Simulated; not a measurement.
# PBOs2Si2Sm, r2SCAN: a self-consistent calculation at fixed positions

Program: an electronic-structure code (development build), plane waves with its own PAW datasets. The cell is a stack of two films. It was generated, and needn't be a real material.

## Input

Lengths are in Å, energies in eV and positions fractional. Keys for the starting density, mixing and convergence are left out.

```yaml
crystal:
  lattice:
    - [3.748033, 0.017913, -0.025313]
    - [1.854287, -4.108057, -0.005839]
    - [-0.056897, -0.013914, 8.476365]
  atoms:
    - { symbol: P, position: [0.297493, 0.625297, 0.12164] }
    - { symbol: B, position: [0.946396, 0.321956, 0.083746] }
    - { symbol: Os, position: [0.792901, 0.716839, 0.890589] }
    - { symbol: Os, position: [0.379491, 0.561772, 0.547882] }
    - { symbol: Si, position: [0.554005, 0.216706, 0.286762] }
    - { symbol: Si, position: [0.755113, 0.781504, 0.4682] }
    - { symbol: Sm, position: [0.09306, 0.135592, 0.716231] }
kpoints:
  mp_grid: { grid: [5, 5, 2], shift: [0.5, 0.0, 0.0] }
magnetization:
  spin_polarized: false
scf:
  occupations: { method: fermi_dirac, width: 0.0386 }
  lower_state_search: standard
hamiltonian:
  pseudopotentials: { kind: paw }
  xc: r2scan
basis:
  ecutwfc: 500
```

## Result

- Free energy: -33236.1395 eV per cell, -4748.0199 eV per atom (its zero depends on the PAW datasets)
- Energy extrapolated to zero smearing: -33236.1184 eV per cell
- Valence electrons: 64
- k-points at the start of the run: 26
- Spin: not polarised

Electrons near each atom are the smooth valence density's integral over a sphere (radii in Å: P 1.39, B 1.15, Os 1.40, Si 1.40, Sm 1.40). The spheres may overlap, only waves up to 11 Å⁻¹ are summed, and the values aren't ionic charges.

| Atom | Electrons |
|---|---|
| P 1 | 4.53 |
| B 2 | 2.40 |
| Os 3 | 14.67 |
| Os 4 | 15.27 |
| Si 5 | 3.36 |
| Si 6 | 4.09 |
| Sm 7 | 13.93 |

Long-wave Fourier components of the smooth valence density, as its integral over the cell times exp(-iG·r), in electrons:

| h k l | d, Å | Re | Im |
|---|---|---|---|
| 0 0 1 | 8.476 | -4.42 | 19.7 |
| 0 0 2 | 4.238 | 3.04 | -2.54 |
| 0 1 0 | 4.117 | -8.03 | 7.96 |
| 0 1 1 | 3.708 | 3.01 | 7.85 |
| 0 1 -1 | 3.699 | 5.38 | 1.09 |
| 1 0 0 | 3.423 | 2.88 | -2.30 |
| 1 1 0 | 3.399 | 1.31 | -4.09 |
| 1 0 -1 | 3.189 | 7.59 | 4.51 |
| 1 1 -1 | 3.167 | -22.7 | 1.28 |
| 1 0 1 | 3.159 | 8.57 | 20.2 |
| 1 1 1 | 3.143 | -5.50 | -5.29 |
| 0 1 2 | 2.958 | -21.7 | 13.9 |
| 0 1 -2 | 2.948 | -3.63 | 9.33 |
| 0 0 3 | 2.825 | -5.82 | 5.62 |

This state isn't known to be the ground state.
